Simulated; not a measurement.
# Co2YB2, a composed functional: a self-consistent calculation at fixed positions

Program: an electronic-structure code (development build), plane waves with its own PAW datasets. The cell is a known structure type with other elements put in, at an estimated volume. It was generated, and needn't be a real material.

## Input

Lengths are in Å, energies in eV and positions fractional. Keys for the starting density, mixing and convergence are left out.

```yaml
crystal:
  lattice:
    - [0.0, 3.503013, 0.0]
    - [3.503013, 0.0, 0.0]
    - [1.751506, 1.751506, -4.719583]
  atoms:
    - { symbol: Co, position: [0.75, 0.25, 0.5] }
    - { symbol: Co, position: [0.25, 0.75, 0.5] }
    - { symbol: "Y", position: [0.0, 0.0, 0.0] }
    - { symbol: B, position: [0.375, 0.375, 0.25] }
    - { symbol: B, position: [0.625, 0.625, 0.75] }
kpoints:
  mp_grid: { grid: [6, 6, 4], shift: [0.0, 0.0, 0.0] }
magnetization:
  spin_polarized: false
scf:
  occupations: { method: fermi_dirac, width: 0.0149 }
  lower_state_search: "off"
hamiltonian:
  pseudopotentials: { kind: paw }
  xc:
    exchange: { pbe: { weight: 1.0, kappa: 1.016, mu: 0.1326 } }
    correlation: pbesol
basis:
  ecutwfc: 420
```

## Result

- Free energy: -14306.4814 eV per cell, -2861.2963 eV per atom (its zero depends on the PAW datasets)
- Energy extrapolated to zero smearing: -14306.4799 eV per cell
- Valence electrons: 51
- k-points at the start of the run: 47
- Spin: not polarised

Electrons near each atom are the smooth valence density's integral over a sphere (radii in Å: Co 1.39, Y 1.40, B 1.15). The spheres may overlap, only waves up to 11 Å⁻¹ are summed, and the values aren't ionic charges.

| Atom | Electrons |
|---|---|
| Co 1 | 17.34 |
| Co 2 | 17.34 |
| Y 3 | 9.00 |
| B 4 | 2.87 |
| B 5 | 2.87 |

Long-wave Fourier components of the smooth valence density, as its integral over the cell times exp(-iG·r), in electrons:

| h k l | d, Å | Re | Im |
|---|---|---|---|
| 0 0 1 | 4.720 | -22.0 | 0.00 |
| 0 1 0 | 3.284 | 3.63 | 0.00 |
| 0 1 1 | 3.284 | 3.63 | 0.00 |
| 1 0 0 | 3.284 | 3.63 | 0.00 |
| 1 0 1 | 3.284 | 3.63 | 0.00 |
| 1 1 1 | 2.477 | -16.5 | 0.00 |
| 1 -1 0 | 2.477 | -16.5 | 0.00 |
| 0 0 2 | 2.360 | 23.7 | 0.00 |
| 0 1 2 | 2.341 | 4.91 | 0.00 |
| 0 1 -1 | 2.341 | 4.91 | 0.00 |
| 1 0 2 | 2.341 | 4.91 | 0.00 |
| 1 0 -1 | 2.341 | 4.91 | 0.00 |
| 1 1 0 | 2.193 | 23.9 | 0.00 |
| 1 1 2 | 2.193 | 23.9 | 0.00 |

This state isn't known to be the ground state.
